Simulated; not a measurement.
# Al15N16, r2SCAN: a self-consistent calculation at fixed positions

Program: an electronic-structure code (development build), plane waves with its own PAW datasets. The cell is a crystal's, with a point defect. It was generated, and needn't be a real material.

## Input

Lengths are in Å, energies in eV and positions fractional. Keys for the starting density, mixing and convergence are left out.

```yaml
crystal:
  lattice:
    - [6.19955325, 0.0, 0.0]
    - [-3.09977663, 5.36897061, 0.0]
    - [0.0, 0.0, 10.01227851]
  atoms:
    - { symbol: Al, position: [0.166666667, 0.833333333, 0.5] }
    - { symbol: Al, position: [0.166666667, 0.333333333, 0.0] }
    - { symbol: Al, position: [0.166666667, 0.333333333, 0.5] }
    - { symbol: Al, position: [0.666666667, 0.833333333, 0.0] }
    - { symbol: Al, position: [0.666666667, 0.833333333, 0.5] }
    - { symbol: Al, position: [0.666666667, 0.333333333, 0.0] }
    - { symbol: Al, position: [0.666666667, 0.333333333, 0.5] }
    - { symbol: Al, position: [0.333333333, 0.666666667, 0.25] }
    - { symbol: Al, position: [0.333333333, 0.666666667, 0.75] }
    - { symbol: Al, position: [0.333333333, 0.166666667, 0.25] }
    - { symbol: Al, position: [0.333333333, 0.166666667, 0.75] }
    - { symbol: Al, position: [0.833333333, 0.666666667, 0.25] }
    - { symbol: Al, position: [0.833333333, 0.666666667, 0.75] }
    - { symbol: Al, position: [0.833333333, 0.166666667, 0.25] }
    - { symbol: Al, position: [0.833333333, 0.166666667, 0.75] }
    - { symbol: "N", position: [0.166666667, 0.833333333, 0.186880095], spin: 0.25 }
    - { symbol: "N", position: [0.166666667, 0.833333333, 0.6895] }
    - { symbol: "N", position: [0.166666667, 0.333333333, 0.1895] }
    - { symbol: "N", position: [0.166666667, 0.333333333, 0.6895] }
    - { symbol: "N", position: [0.666666667, 0.833333333, 0.1895] }
    - { symbol: "N", position: [0.666666667, 0.833333333, 0.6895] }
    - { symbol: "N", position: [0.666666667, 0.333333333, 0.1895] }
    - { symbol: "N", position: [0.666666667, 0.333333333, 0.6895] }
    - { symbol: "N", position: [0.333333333, 0.666666667, 0.4395] }
    - { symbol: "N", position: [0.331019428, 0.668980572, 0.940339948], spin: 0.25 }
    - { symbol: "N", position: [0.333333333, 0.166666667, 0.4395] }
    - { symbol: "N", position: [0.331019428, 0.162038856, 0.940339948], spin: 0.25 }
    - { symbol: "N", position: [0.833333333, 0.666666667, 0.4395] }
    - { symbol: "N", position: [0.837961144, 0.668980572, 0.940339948], spin: 0.25 }
    - { symbol: "N", position: [0.833333333, 0.166666667, 0.4395] }
    - { symbol: "N", position: [0.833333333, 0.166666667, 0.9395] }
kpoints:
  mp_grid: { grid: [4, 4, 2], shift: [0.0, 0.0, 0.5] }
magnetization:
  spin_polarized: true
scf:
  occupations: { method: gaussian, width: 0.0189 }
hamiltonian:
  pseudopotentials: { kind: paw }
  xc: r2scan
basis:
  ecutwfc: 500
total_charge: -2
```

## Result

- Free energy: -14289.5148 eV per cell, -460.9521 eV per atom (its zero depends on the PAW datasets)
- Energy extrapolated to zero smearing: -14289.5142 eV per cell
- Valence electrons: 127
- k-points at the start of the run: 5
- Spin: collinear
- Total spin moment of the cell: about 1.0 μB

Electrons near each atom are the smooth valence density's integral over a sphere (radii in Å: Al 1.40, N 1.02). The spheres may overlap, only waves up to 11 Å⁻¹ are summed, and the values aren't ionic charges. The spin moments are the program's own, from other spheres that don't overlap.

| Atom | Electrons | Spin moment, μB |
|---|---|---|
| Al 1 | 3.50 | 0.00 |
| Al 2 | 3.44 | 0.00 |
| Al 3 | 3.50 | 0.00 |
| Al 4 | 3.44 | 0.00 |
| Al 5 | 3.50 | 0.00 |
| Al 6 | 3.44 | 0.00 |
| Al 7 | 3.50 | 0.00 |
| Al 8 | 3.49 | 0.00 |
| Al 9 | 3.46 | 0.00 |
| Al 10 | 3.49 | 0.00 |
| Al 11 | 3.46 | 0.00 |
| Al 12 | 3.49 | 0.00 |
| Al 13 | 3.46 | 0.00 |
| Al 14 | 3.49 | 0.00 |
| Al 15 | 3.48 | 0.00 |
| N 16 | 5.04 | 0.01 |
| N 17 | 5.24 | 0.00 |
| N 18 | 5.24 | 0.00 |
| N 19 | 5.25 | 0.00 |
| N 20 | 5.24 | 0.00 |
| N 21 | 5.25 | 0.00 |
| N 22 | 5.24 | 0.00 |
| N 23 | 5.25 | 0.00 |
| N 24 | 5.25 | 0.00 |
| N 25 | 4.99 | 0.27 |
| N 26 | 5.25 | 0.00 |
| N 27 | 4.99 | 0.27 |
| N 28 | 5.25 | 0.00 |
| N 29 | 4.99 | 0.27 |
| N 30 | 5.25 | 0.00 |
| N 31 | 5.24 | 0.00 |

Long-wave Fourier components of the smooth valence density, as its integral over the cell times exp(-iG·r), in electrons:

| h k l | d, Å | Re | Im |
|---|---|---|---|
| 0 0 1 | 10.012 | -2.14 | -0.09 |
| 0 1 0 | 5.369 | -0.56 | -1.09 |
| 1 0 0 | 5.369 | -0.56 | 1.09 |
| 1 -1 0 | 5.369 | 0.56 | 1.09 |
| 0 0 2 | 5.006 | -1.29 | -0.14 |
| 1 -1 1 | 4.732 | 0.42 | 0.95 |
| 1 -1 -1 | 4.732 | 0.51 | 0.97 |
| 0 1 1 | 4.732 | -0.42 | -0.95 |
| 0 1 -1 | 4.732 | -0.51 | -0.97 |
| 1 0 1 | 4.732 | -0.51 | 0.97 |
| 1 0 -1 | 4.732 | -0.42 | 0.95 |
| 0 1 2 | 3.661 | -0.25 | -0.56 |
| 0 1 -2 | 3.661 | -0.36 | -0.64 |
| 1 0 2 | 3.661 | -0.36 | 0.64 |

This state isn't known to be the ground state.
